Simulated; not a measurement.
# NCSH5, PBE: a self-consistent calculation at fixed positions

Program: an electronic-structure code (development build), plane waves with its own PAW datasets. The system is an isolated atom, molecule or cluster in a periodic box.

## Input

Lengths are in Å, energies in eV and positions fractional. Keys for the starting density, mixing and convergence are left out.

```yaml
crystal:
  lattice:
    - [14.865628, 0.0, 0.0]
    - [0.0, 13.81488, 0.0]
    - [0.0, 0.0, 14.060331]
  atoms:
    - { symbol: "N", position: [0.45541484, 0.517576007, 0.567838413] }
    - { symbol: C, position: [0.460039794, 0.481373727, 0.47164048] }
    - { symbol: S, position: [0.579704215, 0.447571929, 0.439378489] }
    - { symbol: H, position: [0.397163098, 0.533694428, 0.580089623] }
    - { symbol: H, position: [0.492616109, 0.572629016, 0.578410925] }
    - { symbol: H, position: [0.418379229, 0.427370984, 0.461993557] }
    - { symbol: H, position: [0.447597844, 0.543575553, 0.433155553] }
    - { symbol: H, position: [0.602836902, 0.534166544, 0.419910377] }
kpoints:
  mp_grid: { grid: [1, 1, 1], shift: [0.0, 0.0, 0.0] }
magnetization:
  spin_polarized: false
scf:
  occupations: { method: fermi_dirac }
  lower_state_search: "off"
hamiltonian:
  pseudopotentials: { kind: paw }
  xc: pbe
basis:
  ecutwfc: 420
```

## Result

- Free energy: -1615.9516 eV per cell, -201.9939 eV per atom (its zero depends on the PAW datasets)
- Energy extrapolated to zero smearing: -1615.9516 eV per cell
- Valence electrons: 20
- k-points at the start of the run: 1
- Spin: not polarised

Electrons near each atom are the smooth valence density's integral over a sphere (radii in Å: N 1.02, C 1.06, S 1.32, H 0.66). The spheres may overlap, only waves up to 11 Å⁻¹ are summed, and the values aren't ionic charges.

| Atom | Electrons |
|---|---|
| N 1 | 5.69 |
| C 2 | 4.75 |
| S 3 | 5.64 |
| H 4 | 1.20 |
| H 5 | 1.10 |
| H 6 | 1.03 |
| H 7 | 0.97 |
| H 8 | 0.84 |

Long-wave Fourier components of the smooth valence density, as its integral over the cell times exp(-iG·r), in electrons:

| h k l | d, Å | Re | Im |
|---|---|---|---|
| 1 0 0 | 14.866 | -17.9 | -0.27 |
| 0 0 1 | 14.060 | -18.0 | -0.93 |
| 0 1 0 | 13.815 | -18.8 | -1.28 |
| 1 0 1 | 10.215 | 17.9 | 0.97 |
| 1 0 -1 | 10.215 | 14.5 | -0.29 |
| 1 1 0 | 10.120 | 17.8 | 1.42 |
| 1 -1 0 | 10.120 | 16.1 | -0.63 |
| 0 1 1 | 9.854 | 15.8 | 1.95 |
| 0 1 -1 | 9.854 | 18.1 | 0.42 |
| 1 1 1 | 8.213 | -16.6 | -2.02 |
| 1 1 -1 | 8.213 | -15.4 | -0.78 |
| 1 -1 1 | 8.213 | -17.1 | 0.14 |
| 1 -1 -1 | 8.213 | -11.9 | 0.88 |
| 2 0 0 | 7.433 | 12.7 | 1.14 |

This state isn't known to be the ground state.
